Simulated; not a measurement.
# Si2Zr2O8, a composed functional: a self-consistent calculation at fixed positions

Program: an electronic-structure code (development build), plane waves with its own PAW datasets. The cell matches entry 9002555 of the Crystallography Open Database, at 0.993 times its volume per atom.

## Input

Lengths are in Å, energies in eV and positions fractional. Keys for the starting density, mixing and convergence are left out.

```yaml
crystal:
  lattice:
    - [-3.29895688, 3.29895688, 2.98526692]
    - [3.29895688, -3.29895688, 2.98526692]
    - [3.29895688, 3.29895688, -2.98526692]
  atoms:
    - { symbol: Si, position: [0.375, 0.625, 0.75] }
    - { symbol: Si, position: [0.625, 0.375, 0.25] }
    - { symbol: Zr, position: [0.875, 0.125, 0.75] }
    - { symbol: Zr, position: [0.125, 0.875, 0.25] }
    - { symbol: O, position: [0.2612, 0.1954, 0.0658] }
    - { symbol: O, position: [0.1954, 0.6296, 0.9342] }
    - { symbol: O, position: [0.6296, 0.1954, 0.4342] }
    - { symbol: O, position: [0.1954, 0.2612, 0.5658] }
    - { symbol: O, position: [0.7388, 0.8046, 0.9342] }
    - { symbol: O, position: [0.8046, 0.7388, 0.4342] }
    - { symbol: O, position: [0.3704, 0.8046, 0.5658] }
    - { symbol: O, position: [0.8046, 0.3704, 0.0658] }
kpoints:
  mp_grid: { grid: [4, 4, 4], shift: [0.5, 0.5, 0.5] }
magnetization:
  spin_polarized: false
scf:
  occupations: { method: methfessel_paxton, width: 0.212 }
  lower_state_search: "off"
hamiltonian:
  pseudopotentials: { kind: paw }
  xc: { exchange: rpbe, correlation: pbe }
basis:
  ecutwfc: 420
```

## Result

- Free energy: -14229.5667 eV per cell, -1185.7972 eV per atom (its zero depends on the PAW datasets)
- Energy extrapolated to zero smearing: -14229.5667 eV per cell
- Valence electrons: 80
- k-points at the start of the run: 11
- Spin: not polarised

Electrons near each atom are the smooth valence density's integral over a sphere (radii in Å: Si 1.40, Zr 1.40, O 0.95). The spheres may overlap, only waves up to 11 Å⁻¹ are summed, and the values aren't ionic charges.

| Atom | Electrons |
|---|---|
| Si 1 | 7.44 |
| Si 2 | 7.44 |
| Zr 3 | 10.19 |
| Zr 4 | 10.19 |
| O 5 | 5.91 |
| O 6 | 5.91 |
| O 7 | 5.91 |
| O 8 | 5.91 |
| O 9 | 5.91 |
| O 10 | 5.91 |
| O 11 | 5.91 |
| O 12 | 5.91 |

Long-wave Fourier components of the smooth valence density, as its integral over the cell times exp(-iG·r), in electrons:

| h k l | d, Å | Re | Im |
|---|---|---|---|
| 1 0 0 | 4.427 | 7.79 | 0.00 |
| 0 1 0 | 4.427 | 7.79 | 0.00 |
| 0 1 -1 | 4.427 | -7.79 | 0.00 |
| 1 0 -1 | 4.427 | 7.79 | 0.00 |
| 1 -1 1 | 3.299 | -21.3 | 0.00 |
| 1 -1 -1 | 3.299 | 21.3 | 0.00 |
| 0 1 1 | 2.645 | -3.88 | 0.00 |
| 0 1 -2 | 2.645 | 3.88 | 0.00 |
| 1 0 1 | 2.645 | 3.88 | 0.00 |
| 1 0 -2 | 2.645 | 3.88 | 0.00 |
| 2 -1 0 | 2.645 | 3.88 | 0.00 |
| 2 -1 -1 | 2.645 | -3.88 | 0.00 |
| 1 -2 0 | 2.645 | 3.88 | 0.00 |
| 1 -2 1 | 2.645 | 3.88 | 0.00 |

This state isn't known to be the ground state.
